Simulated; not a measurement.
# MgBr2, r2SCAN: a self-consistent calculation at fixed positions

Program: an electronic-structure code (development build), plane waves with its own PAW datasets. The cell is a slab in vacuum. It was generated, and needn't be a real material.

## Input

Lengths are in Å, energies in eV and positions fractional. Keys for the starting density, mixing and convergence are left out.

```yaml
crystal:
  lattice:
    - [3.819196, 0.0, 0.0]
    - [-1.911054, -3.243718, 0.0]
    - [0.0, 0.0, 16.742357]
  atoms:
    - { symbol: Mg, position: [0.002129, 0.006094, 0.042772] }
    - { symbol: Br, position: [0.647119, 0.324585, 0.13975] }
    - { symbol: Br, position: [0.314948, 0.648874, 0.326502] }
kpoints:
  mp_grid: { grid: [6, 6, 1], shift: [0.0, 0.5, 0.0] }
magnetization:
  spin_polarized: false
scf:
  occupations: { method: gaussian, width: 0.0709 }
  lower_state_search: "off"
hamiltonian:
  pseudopotentials: { kind: paw }
  xc: r2scan
basis:
  ecutwfc: 500
```

## Result

- Free energy: -7512.6683 eV per cell, -2504.2228 eV per atom (its zero depends on the PAW datasets)
- Energy extrapolated to zero smearing: -7512.6655 eV per cell
- Valence electrons: 24
- k-points at the start of the run: 18
- Spin: not polarised

Electrons near each atom are the smooth valence density's integral over a sphere (radii in Å: Mg 1.40, Br 1.40). The spheres may overlap, only waves up to 11 Å⁻¹ are summed, and the values aren't ionic charges.

| Atom | Electrons |
|---|---|
| Mg 1 | 8.67 |
| Br 2 | 6.08 |
| Br 3 | 5.77 |

Long-wave Fourier components of the smooth valence density, as its integral over the cell times exp(-iG·r), in electrons:

| h k l | d, Å | Re | Im |
|---|---|---|---|
| 0 0 1 | 16.742 | 10.5 | -13.9 |
| 0 0 2 | 8.371 | 3.18 | -5.71 |
| 0 0 3 | 5.581 | 6.54 | -8.17 |
| 0 0 4 | 4.186 | -1.91 | -9.58 |
| 0 0 5 | 3.349 | -1.90 | -1.61 |
| 1 -1 0 | 3.292 | 4.12 | 0.01 |
| 1 0 0 | 3.291 | 3.92 | -0.45 |
| 0 1 0 | 3.244 | 3.80 | -0.60 |
| 1 -1 1 | 3.230 | 7.03 | -2.42 |
| 1 -1 -1 | 3.230 | 6.48 | -3.60 |
| 1 0 1 | 3.229 | 5.59 | 3.64 |
| 1 0 -1 | 3.229 | 6.91 | 2.26 |
| 0 1 1 | 3.184 | 6.84 | -2.45 |
| 0 1 -1 | 3.184 | 6.81 | -4.12 |

This state isn't known to be the ground state.
